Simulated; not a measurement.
# AgCrSe2, PBE: a self-consistent calculation at fixed positions

Program: an electronic-structure code (development build), plane waves with its own PAW datasets. The cell is strained, with displaced atoms. It was generated, and needn't be a real material.

## Input

Lengths are in Å, energies in eV and positions fractional. Keys for the starting density, mixing and convergence are left out.

```yaml
crystal:
  lattice:
    - [1.836745, 3.20569, -0.006294]
    - [-1.845222, 3.210584, 0.006135]
    - [-0.021063, -2.138935, 7.104562]
  atoms:
    - { symbol: Ag, position: [0.163226, 0.192624, 0.45638] }
    - { symbol: Cr, position: [0.970479, 0.004657, 0.006924] }
    - { symbol: Se, position: [0.313644, 0.219114, 0.790073] }
    - { symbol: Se, position: [0.746647, 0.703824, 0.18775] }
kpoints:
  mp_grid: { grid: [6, 6, 3], shift: [0.5, 0.0, 0.0] }
magnetization:
  spin_polarized: false
scf:
  occupations: { method: fermi_dirac }
  lower_state_search: "off"
hamiltonian:
  pseudopotentials: { kind: paw }
  xc: pbe
basis:
  ecutwfc: 420
```

## Result

- Free energy: -21906.4162 eV per cell, -5476.6041 eV per atom (its zero depends on the PAW datasets)
- Energy extrapolated to zero smearing: -21906.3108 eV per cell
- Valence electrons: 65
- k-points at the start of the run: 54
- Spin: not polarised

Electrons near each atom are the smooth valence density's integral over a sphere (radii in Å: Ag 1.40, Cr 1.40, Se 1.40). The spheres may overlap, only waves up to 11 Å⁻¹ are summed, and the values aren't ionic charges.

| Atom | Electrons |
|---|---|
| Ag 1 | 18.02 |
| Cr 2 | 13.33 |
| Se 3 | 15.10 |
| Se 4 | 15.16 |

Long-wave Fourier components of the smooth valence density, as its integral over the cell times exp(-iG·r), in electrons:

| h k l | d, Å | Re | Im |
|---|---|---|---|
| 0 0 1 | 7.104 | 5.31 | -4.60 |
| 0 0 2 | 3.552 | 3.27 | 3.73 |
| 1 1 -1 | 3.172 | 18.7 | 9.69 |
| 0 1 0 | 3.164 | 13.2 | -12.8 |
| 1 0 0 | 3.152 | 11.7 | -8.44 |
| 1 1 0 | 3.072 | -19.8 | -9.72 |
| 1 0 -1 | 3.061 | -15.4 | 20.1 |
| 0 1 -1 | 3.057 | -12.5 | 9.22 |
| 0 1 1 | 2.748 | 19.9 | 14.7 |
| 1 1 -2 | 2.748 | 16.3 | -3.64 |
| 1 0 1 | 2.730 | 17.5 | 7.21 |
| 1 1 1 | 2.563 | 1.96 | 9.93 |
| 1 0 -2 | 2.561 | 0.28 | -6.17 |
| 0 1 -2 | 2.550 | -4.56 | -11.5 |

This state isn't known to be the ground state.
